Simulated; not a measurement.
# Li4Si2O6, PBE: a self-consistent calculation at fixed positions

Program: an electronic-structure code (development build), plane waves with its own PAW datasets. The cell is a slab in vacuum. It was generated, and needn't be a real material.

## Input

Lengths are in Å, energies in eV and positions fractional. Keys for the starting density, mixing and convergence are left out.

```yaml
crystal:
  lattice:
    - [5.536049, 0.0, 0.0]
    - [-0.000136, 4.740741, 0.0]
    - [0.0, 0.0, 19.54861938]
  atoms:
    - { symbol: Li, position: [0.927569, 0.031352, 0.58210313] }
    - { symbol: Li, position: [0.268391, 0.489668, 0.56690949] }
    - { symbol: Li, position: [0.440271, 0.986981, 0.49918997] }
    - { symbol: Li, position: [0.292838, 0.494667, 0.41193437] }
    - { symbol: Si, position: [0.75358, 0.508565, 0.49377782] }
    - { symbol: Si, position: [0.935911, 0.013461, 0.41885895] }
    - { symbol: O, position: [0.928446, 0.596002, 0.56177048] }
    - { symbol: O, position: [0.28331, 0.076552, 0.58806563] }
    - { symbol: O, position: [0.474236, 0.5951, 0.49097473] }
    - { symbol: O, position: [0.209038, 0.075827, 0.41583816] }
    - { symbol: O, position: [0.788053, 0.175762, 0.47857848] }
    - { symbol: O, position: [0.900822, 0.634881, 0.42290217] }
kpoints:
  mp_grid: { grid: [3, 4, 1], shift: [0.5, 0.0, 0.0] }
magnetization:
  spin_polarized: false
scf:
  occupations: { method: fermi_dirac }
hamiltonian:
  pseudopotentials: { kind: paw }
  xc: pbe
basis:
  ecutwfc: 420
efield:
  axis: 3
  dipole_correction: true
```

## Result

- Free energy: -5502.5344 eV per cell, -458.5445 eV per atom (its zero depends on the PAW datasets)
- Energy extrapolated to zero smearing: -5502.4068 eV per cell
- Valence electrons: 56
- k-points at the start of the run: 7
- Spin: not polarised

Electrons near each atom are the smooth valence density's integral over a sphere (radii in Å: Li 1.40, Si 1.40, O 0.95). The spheres may overlap, only waves up to 11 Å⁻¹ are summed, and the values aren't ionic charges.

| Atom | Electrons |
|---|---|
| Li 1 | 2.82 |
| Li 2 | 3.28 |
| Li 3 | 3.42 |
| Li 4 | 2.99 |
| Si 5 | 6.87 |
| Si 6 | 5.90 |
| O 7 | 5.71 |
| O 8 | 5.45 |
| O 9 | 5.86 |
| O 10 | 5.81 |
| O 11 | 5.99 |
| O 12 | 5.80 |

Long-wave Fourier components of the smooth valence density, as its integral over the cell times exp(-iG·r), in electrons:

| h k l | d, Å | Re | Im |
|---|---|---|---|
| 0 0 1 | 19.549 | -50.8 | -2.38 |
| 0 0 2 | 9.774 | 37.1 | 3.94 |
| 0 0 3 | 6.516 | -19.4 | -4.30 |
| 1 0 0 | 5.536 | 7.02 | -2.00 |
| 1 0 1 | 5.327 | -4.21 | -0.46 |
| 1 0 -1 | 5.327 | -6.89 | 2.05 |
| 0 0 4 | 4.887 | 2.82 | 3.73 |
| 1 0 2 | 4.817 | -0.72 | 4.12 |
| 1 0 -2 | 4.817 | 3.94 | 0.56 |
| 0 1 0 | 4.741 | -0.47 | -0.12 |
| 0 1 1 | 4.607 | 1.62 | 0.27 |
| 0 1 -1 | 4.607 | 0.74 | -0.39 |
| 0 1 2 | 4.266 | -3.46 | 0.10 |
| 0 1 -2 | 4.266 | -2.35 | 0.85 |

This state isn't known to be the ground state.
